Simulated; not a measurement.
# B4Ag2, a composed functional: a self-consistent calculation at fixed positions

Program: an electronic-structure code (development build), plane waves with its own PAW datasets. The cell is strained, with displaced atoms. It was generated, and needn't be a real material.

## Input

Lengths are in Å, energies in eV and positions fractional. Keys for the starting density, mixing and convergence are left out.

```yaml
crystal:
  lattice:
    - [4.464021, 2.59255, 0.041948]
    - [-1.447345, 2.522121, -0.071649]
    - [0.061343, -0.053936, 3.216335]
  atoms:
    - { symbol: B, position: [0.167791, 0.484264, 0.496158] }
    - { symbol: B, position: [0.662908, 0.007895, 0.496097] }
    - { symbol: B, position: [0.329576, 0.027288, 0.502433] }
    - { symbol: B, position: [0.826713, 0.486751, 0.517593] }
    - { symbol: Ag, position: [0.991673, 0.022663, 0.999447] }
    - { symbol: Ag, position: [0.490388, 0.485115, 0.012794] }
kpoints:
  mp_grid: { grid: [4, 6, 6], shift: [0.5, 0.5, 0.5] }
magnetization:
  spin_polarized: false
scf:
  occupations: { method: fermi_dirac }
  lower_state_search: "off"
hamiltonian:
  pseudopotentials: { kind: paw }
  xc: { exchange: r2scan, correlation: pbe }
basis:
  ecutwfc: 500
```

## Result

- Free energy: -15827.2411 eV per cell, -2637.8735 eV per atom (its zero depends on the PAW datasets)
- Energy extrapolated to zero smearing: -15827.2088 eV per cell
- Valence electrons: 50
- k-points at the start of the run: 72
- Spin: not polarised

Electrons near each atom are the smooth valence density's integral over a sphere (radii in Å: B 1.15, Ag 1.40). The spheres may overlap, only waves up to 11 Å⁻¹ are summed, and the values aren't ionic charges.

| Atom | Electrons |
|---|---|
| B 1 | 3.68 |
| B 2 | 3.68 |
| B 3 | 3.72 |
| B 4 | 3.65 |
| Ag 5 | 18.76 |
| Ag 6 | 18.79 |

Long-wave Fourier components of the smooth valence density, as its integral over the cell times exp(-iG·r), in electrons:

| h k l | d, Å | Re | Im |
|---|---|---|---|
| 1 0 0 | 5.162 | -0.09 | -0.14 |
| 0 0 1 | 3.213 | 19.8 | -0.89 |
| 0 1 0 | 2.905 | -0.07 | -3.52 |
| 1 0 1 | 2.748 | -0.06 | 0.95 |
| 1 0 -1 | 2.708 | 0.27 | -1.11 |
| 2 0 0 | 2.581 | 19.8 | 2.42 |
| 1 1 0 | 2.538 | 19.6 | 0.69 |
| 1 -1 0 | 2.526 | 19.8 | 1.71 |
| 0 1 -1 | 2.209 | 0.03 | -2.61 |
| 0 1 1 | 2.105 | -0.09 | -1.11 |
| 1 -1 1 | 2.036 | 18.1 | 0.73 |
| 2 0 1 | 2.029 | 18.3 | 1.30 |
| 1 1 -1 | 2.026 | 18.0 | 1.20 |
| 2 0 -1 | 1.996 | 17.9 | 2.61 |

This state isn't known to be the ground state.
